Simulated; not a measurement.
# Cu2P2Na4, r2SCAN: a self-consistent calculation at fixed positions

Program: an electronic-structure code (development build), plane waves with its own PAW datasets. The cell is a crystal's, with a point defect. It was generated, and needn't be a real material. It carries a charge of +1 e.

## Input

Lengths are in Å, energies in eV and positions fractional. Keys for the starting density, mixing and convergence are left out.

```yaml
crystal:
  lattice:
    - [4.424552, 3.551381, 0.025468]
    - [4.438478, -3.568679, -0.006577]
    - [-0.011548, -0.024332, -5.455193]
  atoms:
    - { symbol: Cu, position: [0.52763, 0.494802, 0.975072] }
    - { symbol: Cu, position: [0.490758, 0.509555, 0.464114] }
    - { symbol: P, position: [0.239609, 0.785748, 0.742374] }
    - { symbol: Na, position: [0.731338, 0.199261, 0.248675] }
    - { symbol: Na, position: [0.66306, 0.042171, 0.780863] }
    - { symbol: P, position: [0.306486, 0.028917, 0.261469] }
    - { symbol: Na, position: [0.007556, 0.673728, 0.24806] }
    - { symbol: Na, position: [0.020881, 0.257694, 0.698335] }
kpoints:
  mp_grid: { grid: [3, 3, 4], shift: [0.0, 0.0, 0.0] }
magnetization:
  spin_polarized: false
scf:
  occupations: { method: methfessel_paxton, width: 0.0142 }
  lower_state_search: "off"
hamiltonian:
  pseudopotentials: { kind: paw }
  xc: r2scan
total_charge: 1
basis:
  ecutwfc: 500
```

## Result

- Free energy: -20737.9664 eV per cell, -2592.2458 eV per atom (its zero depends on the PAW datasets)
- Energy extrapolated to zero smearing: -20737.9663 eV per cell
- Valence electrons: 83
- k-points at the start of the run: 19
- Spin: not polarised

Electrons near each atom are the smooth valence density's integral over a sphere (radii in Å: Cu 1.40, P 1.39, Na 1.40). The spheres may overlap, only waves up to 11 Å⁻¹ are summed, and the values aren't ionic charges.

| Atom | Electrons |
|---|---|
| Cu 1 | 18.28 |
| Cu 2 | 18.25 |
| P 3 | 4.18 |
| Na 4 | 8.53 |
| Na 5 | 8.25 |
| P 6 | 3.95 |
| Na 7 | 8.18 |
| Na 8 | 8.28 |

Long-wave Fourier components of the smooth valence density, as the integral over the cell of the density times exp(-iG·r), in electrons:

| h k l | d, Å | Re | Im |
|---|---|---|---|
| 0 1 0 | 5.561 | -24.2 | -7.11 |
| 1 0 0 | 5.540 | -24.9 | 7.93 |
| 0 0 1 | 5.455 | -1.05 | -1.74 |
| 1 1 0 | 4.431 | 34.9 | 4.21 |
| 1 0 -1 | 3.906 | -4.13 | 6.55 |
| 0 1 1 | 3.903 | 6.36 | 7.06 |
| 0 1 -1 | 3.886 | -4.41 | -6.25 |
| 1 0 1 | 3.868 | -1.66 | 4.52 |
| 1 -1 0 | 3.560 | 13.0 | 2.61 |
| 1 1 -1 | 3.447 | -7.85 | 5.81 |
| 1 1 1 | 3.432 | 8.06 | -2.62 |
| 1 -1 -1 | 2.994 | 14.3 | -9.04 |
| 1 -1 1 | 2.969 | -16.5 | -2.46 |
| 0 2 0 | 2.781 | 18.3 | -12.3 |

This state isn't known to be the ground state.
